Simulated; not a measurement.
# ScP, r2SCAN: a self-consistent calculation at fixed positions

Program: an electronic-structure code (development build), plane waves with its own PAW datasets. The cell is a known structure type with other elements put in, then strained and with its atoms displaced. It was generated, and needn't be a real material.

## Input

Lengths are in Å, energies in eV and positions fractional. Keys for the starting density, mixing and convergence are left out.

```yaml
crystal:
  lattice:
    - [0.019963, 2.603992, 2.559963]
    - [2.590963, 0.001653, 2.578273]
    - [2.578484, 2.609823, 0.014132]
  atoms:
    - { symbol: Sc, position: [0.021293, 0.962825, 0.96066] }
    - { symbol: P, position: [0.519033, 0.540422, 0.511998] }
kpoints:
  mp_grid: { grid: [6, 6, 6], shift: [0.5, 0.5, 0.5] }
magnetization:
  spin_polarized: false
scf:
  occupations: { method: gaussian, width: 0.2067 }
  lower_state_search: "off"
hamiltonian:
  pseudopotentials: { kind: paw }
  xc: r2scan
basis:
  ecutwfc: 500
```

## Result

- Free energy: -2902.3068 eV per cell, -1451.1534 eV per atom (its zero depends on the PAW datasets)
- Energy extrapolated to zero smearing: -2902.3068 eV per cell
- Valence electrons: 16
- k-points at the start of the run: 108
- Spin: not polarised

Electrons near each atom are the smooth valence density's integral over a sphere (radii in Å: Sc 1.40, P 1.39). The spheres may overlap, only waves up to 11 Å⁻¹ are summed, and the values aren't ionic charges.

| Atom | Electrons |
|---|---|
| Sc 1 | 9.90 |
| P 2 | 4.96 |

Long-wave Fourier components of the smooth valence density, as the integral over the cell of the density times exp(-iG·r), in electrons:

| h k l | d, Å | Re | Im |
|---|---|---|---|
| 1 1 1 | 2.994 | 4.26 | 3.04 |
| 0 1 0 | 2.991 | 4.33 | 1.97 |
| 0 0 1 | 2.972 | 4.24 | 1.70 |
| 1 0 0 | 2.963 | 4.38 | -0.62 |
| 1 0 1 | 2.606 | 6.83 | 0.36 |
| 0 1 1 | 2.575 | 5.99 | 2.07 |
| 1 1 0 | 2.562 | 6.56 | 0.07 |
| 1 1 2 | 1.834 | 3.03 | 1.93 |
| 1 -1 0 | 1.829 | 3.36 | -1.24 |
| 0 1 -1 | 1.829 | 3.62 | -0.07 |
| 1 2 1 | 1.828 | 3.01 | 1.87 |
| 2 1 1 | 1.825 | 3.53 | 0.69 |
| 1 0 -1 | 1.805 | 3.22 | -1.27 |
| 2 1 2 | 1.570 | 2.59 | 1.14 |

This state isn't known to be the ground state.
